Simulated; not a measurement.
# W2Li2O8Ni, r2SCAN: a self-consistent calculation at fixed positions

Program: an electronic-structure code (development build), plane waves with its own PAW datasets. The cell matches entry 4002304 of the Crystallography Open Database, at 0.970 times its volume per atom.

## Input

Lengths are in Å, energies in eV and positions fractional. Keys for the starting density, mixing and convergence are left out.

```yaml
crystal:
  lattice:
    - [4.857792, 0.0, 0.0]
    - [-2.383169, 5.007664, 0.0]
    - [0.149327, 2.164158, 5.359341]
  atoms:
    - { symbol: W, position: [0.2643, 0.5337, 0.6649] }
    - { symbol: W, position: [0.7357, 0.4663, 0.3351] }
    - { symbol: Li, position: [0.027, 0.072, 0.254] }
    - { symbol: Li, position: [0.973, 0.928, 0.746] }
    - { symbol: O, position: [0.9678, 0.2421, 0.9231] }
    - { symbol: O, position: [0.0322, 0.7579, 0.0769] }
    - { symbol: O, position: [0.5136, 0.7499, 0.81] }
    - { symbol: O, position: [0.4864, 0.2501, 0.19] }
    - { symbol: O, position: [0.5482, 0.7218, 0.3299] }
    - { symbol: O, position: [0.4518, 0.2782, 0.6701] }
    - { symbol: O, position: [0.0437, 0.7276, 0.543] }
    - { symbol: O, position: [0.9563, 0.2724, 0.457] }
    - { symbol: Ni, position: [0.5, 0.0, 0.0] }
kpoints:
  mp_grid: { grid: [4, 4, 4], shift: [0.0, 0.5, 0.5] }
magnetization:
  spin_polarized: false
scf:
  occupations: { method: fermi_dirac }
  lower_state_search: "off"
hamiltonian:
  pseudopotentials: { kind: paw }
  xc: r2scan
basis:
  ecutwfc: 500
```

## Result

- Free energy: -31605.3983 eV per cell, -2431.1845 eV per atom (its zero depends on the PAW datasets)
- Energy extrapolated to zero smearing: -31605.3004 eV per cell
- Valence electrons: 100
- k-points at the start of the run: 32
- Spin: not polarised

Electrons near each atom are the smooth valence density's integral over a sphere (radii in Å: W 1.40, Li 1.40, O 0.95, Ni 1.38). The spheres may overlap, only waves up to 11 Å⁻¹ are summed, and the values aren't ionic charges.

| Atom | Electrons |
|---|---|
| W 1 | 13.85 |
| W 2 | 13.85 |
| Li 3 | 3.62 |
| Li 4 | 3.62 |
| O 5 | 5.84 |
| O 6 | 5.84 |
| O 7 | 5.84 |
| O 8 | 5.84 |
| O 9 | 5.83 |
| O 10 | 5.83 |
| O 11 | 5.84 |
| O 12 | 5.84 |
| Ni 13 | 17.62 |

Long-wave Fourier components of the smooth valence density, as the integral over the cell of the density times exp(-iG·r), in electrons:

| h k l | d, Å | Re | Im |
|---|---|---|---|
| 0 0 1 | 5.359 | 2.84 | 0.00 |
| 0 1 0 | 4.643 | -2.82 | 0.00 |
| 0 1 1 | 4.424 | 23.8 | 0.00 |
| 1 -1 0 | 4.304 | -13.5 | 0.00 |
| 1 0 0 | 4.302 | -12.7 | 0.00 |
| 1 0 1 | 3.728 | 2.15 | 0.00 |
| 1 -1 -1 | 3.637 | 4.06 | 0.00 |
| 1 -1 1 | 3.131 | -27.2 | 0.00 |
| 1 0 -1 | 3.075 | -26.0 | 0.00 |
| 0 1 -1 | 2.998 | 25.7 | 0.00 |
| 0 1 2 | 2.823 | 17.2 | 0.00 |
| 1 1 1 | 2.725 | -24.4 | 0.00 |
| 1 -2 -1 | 2.690 | -23.5 | 0.00 |
| 0 0 2 | 2.680 | 4.50 | 0.00 |

This state isn't known to be the ground state. Spin polarisation was switched off, and a magnetic state may lie much lower.
